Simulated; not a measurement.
# Cu2Cr4O8, PBE: a self-consistent calculation at fixed positions

Program: an electronic-structure code (development build), plane waves with its own PAW datasets. The cell is disordered. It was generated, and needn't be a real material.

## Input

Lengths are in Å, energies in eV and positions fractional. Keys for the starting density, mixing and convergence are left out.

```yaml
crystal:
  lattice:
    - [5.767924, -0.593123, -0.95118]
    - [-0.393497, 4.154941, -0.051574]
    - [-0.300273, -0.991648, 6.289031]
  atoms:
    - { symbol: Cu, position: [0.738893, 0.874214, 0.144646] }
    - { symbol: Cu, position: [0.388313, 0.407221, 0.686747] }
    - { symbol: Cr, position: [0.361638, 0.959631, 0.288574] }
    - { symbol: Cr, position: [0.704557, 0.51959, 0.450297] }
    - { symbol: Cr, position: [0.001362, 0.597824, 0.907394] }
    - { symbol: Cr, position: [0.089864, 0.395146, 0.320092] }
    - { symbol: O, position: [0.397277, 0.524505, 0.031258] }
    - { symbol: O, position: [0.654929, 0.020776, 0.571641] }
    - { symbol: O, position: [0.233359, 0.848681, 0.577217] }
    - { symbol: O, position: [0.75884, 0.367608, 0.088176] }
    - { symbol: O, position: [0.936985, 0.082258, 0.725012] }
    - { symbol: O, position: [0.21331, 0.032468, 0.831627] }
    - { symbol: O, position: [0.476133, 0.144875, 0.016929] }
    - { symbol: O, position: [0.500479, 0.943241, 0.768256] }
kpoints:
  mp_grid: { grid: [3, 5, 3], shift: [0.5, 0.0, 0.0] }
magnetization:
  spin_polarized: false
scf:
  occupations: { method: fermi_dirac }
  lower_state_search: "off"
hamiltonian:
  pseudopotentials: { kind: paw }
  xc: pbe
basis:
  ecutwfc: 420
```

## Result

- Free energy: -31266.9220 eV per cell, -2233.3516 eV per atom (its zero depends on the PAW datasets)
- Energy extrapolated to zero smearing: -31266.6475 eV per cell
- Valence electrons: 142
- k-points at the start of the run: 23
- Spin: not polarised

Electrons near each atom are the smooth valence density's integral over a sphere (radii in Å: Cu 1.40, Cr 1.40, O 0.95). The spheres may overlap, only waves up to 11 Å⁻¹ are summed, and the values aren't ionic charges.

| Atom | Electrons |
|---|---|
| Cu 1 | 18.66 |
| Cu 2 | 18.58 |
| Cr 3 | 13.32 |
| Cr 4 | 13.06 |
| Cr 5 | 13.04 |
| Cr 6 | 13.20 |
| O 7 | 5.52 |
| O 8 | 5.51 |
| O 9 | 5.51 |
| O 10 | 5.59 |
| O 11 | 5.47 |
| O 12 | 5.57 |
| O 13 | 5.57 |
| O 14 | 5.52 |

Long-wave Fourier components of the smooth valence density, as its integral over the cell times exp(-iG·r), in electrons:

| h k l | d, Å | Re | Im |
|---|---|---|---|
| 0 0 1 | 6.122 | 2.43 | -1.95 |
| 1 0 0 | 5.615 | -14.3 | -0.92 |
| 1 0 -1 | 4.709 | -10.3 | 11.5 |
| 0 1 0 | 4.009 | -3.57 | 1.10 |
| 1 0 1 | 3.735 | 23.0 | 2.65 |
| 0 1 -1 | 3.725 | -1.93 | 13.7 |
| 1 -1 0 | 3.686 | 0.49 | -0.22 |
| 1 -1 1 | 3.215 | 4.23 | 11.6 |
| 1 -1 -1 | 3.104 | -10.3 | -7.86 |
| 0 1 1 | 3.075 | 14.4 | 0.75 |
| 0 0 2 | 3.061 | -12.0 | -8.90 |
| 1 1 -1 | 3.003 | 5.41 | -4.84 |
| 1 0 -2 | 2.990 | -14.0 | -2.33 |
| 1 1 0 | 2.958 | -19.9 | 7.82 |

This state isn't known to be the ground state.
